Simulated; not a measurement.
# Hg3Se3, PBE with spin-orbit coupling: a self-consistent calculation at fixed positions

Program: an electronic-structure code (development build), plane waves with its own PAW datasets. The cell is a known structure type with other elements put in, then strained and with its atoms displaced. It was generated, and needn't be a real material.

## Input

Lengths are in Å, energies in eV and positions fractional. Keys for the starting density, mixing and convergence are left out.

```yaml
crystal:
  lattice:
    - [4.30406, 0.000529, 0.041289]
    - [-2.151572, 3.613845, -0.112968]
    - [0.094688, -0.244476, 10.261806]
  atoms:
    - { symbol: Hg, position: [0.329878, 0.006286, 0.314657] }
    - { symbol: Hg, position: [0.996043, 0.342794, 0.663832] }
    - { symbol: Hg, position: [0.679838, 0.672343, 0.990619] }
    - { symbol: Se, position: [0.21953, 0.001285, 0.837868] }
    - { symbol: Se, position: [0.989559, 0.212329, 0.178006] }
    - { symbol: Se, position: [0.805765, 0.788721, 0.506064] }
kpoints:
  mp_grid: { grid: [5, 5, 2], shift: [0.0, 0.5, 0.5] }
magnetization:
  noncollinear: true
  spin_orbit: true
scf:
  occupations: { method: fermi_dirac }
hamiltonian:
  pseudopotentials: { kind: paw_fr }
  xc: pbe
basis:
  ecutwfc: 420
```

## Result

- Free energy: -57969.8954 eV per cell, -9661.6492 eV per atom (its zero depends on the PAW datasets)
- Energy extrapolated to zero smearing: -57969.8825 eV per cell
- Valence electrons: 108
- k-points at the start of the run: 25
- Spin: spinor wavefunctions, with every site's spin moment under 0.01 μB

Electrons near each atom are the smooth valence density's integral over a sphere (radii in Å: Hg 1.40, Se 1.40). The spheres may overlap, only waves up to 11 Å⁻¹ are summed, and the values aren't ionic charges.

| Atom | Electrons |
|---|---|
| Hg 1 | 18.50 |
| Hg 2 | 18.49 |
| Hg 3 | 18.50 |
| Se 4 | 14.89 |
| Se 5 | 14.94 |
| Se 6 | 14.89 |

Long-wave Fourier components of the smooth valence density, as its integral over the cell times exp(-iG·r), in electrons:

| h k l | d, Å | Re | Im |
|---|---|---|---|
| 0 0 1 | 10.251 | 1.08 | -0.20 |
| 0 0 2 | 5.125 | -3.67 | -0.24 |
| 1 0 0 | 3.698 | 20.0 | 1.02 |
| 1 -1 0 | 3.695 | 16.4 | -2.98 |
| 0 1 0 | 3.611 | 17.5 | 0.03 |
| 1 -1 1 | 3.523 | 10.1 | -0.99 |
| 1 0 -1 | 3.489 | -6.11 | -8.85 |
| 1 0 1 | 3.469 | -10.2 | 9.45 |
| 0 1 -1 | 3.460 | -1.48 | 13.8 |
| 1 -1 -1 | 3.431 | 11.3 | -1.66 |
| 0 0 3 | 3.417 | 5.25 | 12.7 |
| 0 1 1 | 3.354 | -5.35 | -9.91 |
| 1 -1 2 | 3.058 | 64.1 | 2.73 |
| 0 1 -2 | 3.023 | 2.53 | 11.3 |

This state isn't known to be the ground state.
